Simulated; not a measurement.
# OsF6K, r2SCAN: a self-consistent calculation at fixed positions

Program: an electronic-structure code (development build), plane waves with its own PAW datasets. The cell matches entry 4031639 of the Crystallography Open Database, at 0.979 times its volume per atom.

## Input

Lengths are in Å, energies in eV and positions fractional. Keys for the starting density, mixing and convergence are left out.

```yaml
crystal:
  lattice:
    - [4.956559, 0.0, 0.0]
    - [-0.619505, 4.917689, 0.0]
    - [-0.619505, -0.702439, 4.867269]
  atoms:
    - { symbol: Os, position: [0.0, 0.0, 0.0] }
    - { symbol: F, position: [0.717, 0.789, 0.103] }
    - { symbol: F, position: [0.103, 0.717, 0.789] }
    - { symbol: F, position: [0.789, 0.103, 0.717] }
    - { symbol: F, position: [0.283, 0.211, 0.897] }
    - { symbol: F, position: [0.897, 0.283, 0.211] }
    - { symbol: F, position: [0.211, 0.897, 0.283] }
    - { symbol: K, position: [0.5, 0.5, 0.5] }
kpoints:
  mp_grid: { grid: [4, 4, 4], shift: [0.5, 0.5, 0.5] }
magnetization:
  spin_polarized: false
scf:
  occupations: { method: fermi_dirac, width: 0.069 }
  lower_state_search: "off"
hamiltonian:
  pseudopotentials: { kind: paw }
  xc: r2scan
basis:
  ecutwfc: 500
```

## Result

- Free energy: -17798.1902 eV per cell, -2224.7738 eV per atom (its zero depends on the PAW datasets)
- Energy extrapolated to zero smearing: -17798.0739 eV per cell
- Valence electrons: 67
- k-points at the start of the run: 12
- Spin: not polarised

Electrons near each atom are the smooth valence density's integral over a sphere (radii in Å: Os 1.40, F 0.96, K 1.40). The spheres may overlap, only waves up to 11 Å⁻¹ are summed, and the values aren't ionic charges.

| Atom | Electrons |
|---|---|
| Os 1 | 16.86 |
| F 2 | 6.81 |
| F 3 | 6.81 |
| F 4 | 6.81 |
| F 5 | 6.81 |
| F 6 | 6.81 |
| F 7 | 6.81 |
| K 8 | 7.79 |

Long-wave Fourier components of the smooth valence density, as its integral over the cell times exp(-iG·r), in electrons:

| h k l | d, Å | Re | Im |
|---|---|---|---|
| 0 1 0 | 4.867 | 16.1 | 0.00 |
| 0 0 1 | 4.867 | 16.1 | 0.00 |
| 1 0 0 | 4.867 | 16.1 | 0.00 |
| 0 1 -1 | 3.717 | 13.4 | 0.00 |
| 1 0 -1 | 3.717 | 13.4 | 0.00 |
| 1 -1 0 | 3.717 | 13.4 | 0.00 |
| 0 1 1 | 3.219 | 17.0 | 0.00 |
| 1 0 1 | 3.219 | 17.0 | 0.00 |
| 1 1 0 | 3.219 | 17.0 | 0.00 |
| 1 -1 1 | 2.954 | 10.4 | 0.00 |
| 1 -1 -1 | 2.954 | 10.4 | 0.00 |
| 1 1 -1 | 2.954 | 10.4 | 0.00 |
| 1 1 1 | 2.478 | -19.6 | 0.00 |
| 0 2 0 | 2.434 | -3.58 | 0.00 |

This state isn't known to be the ground state.
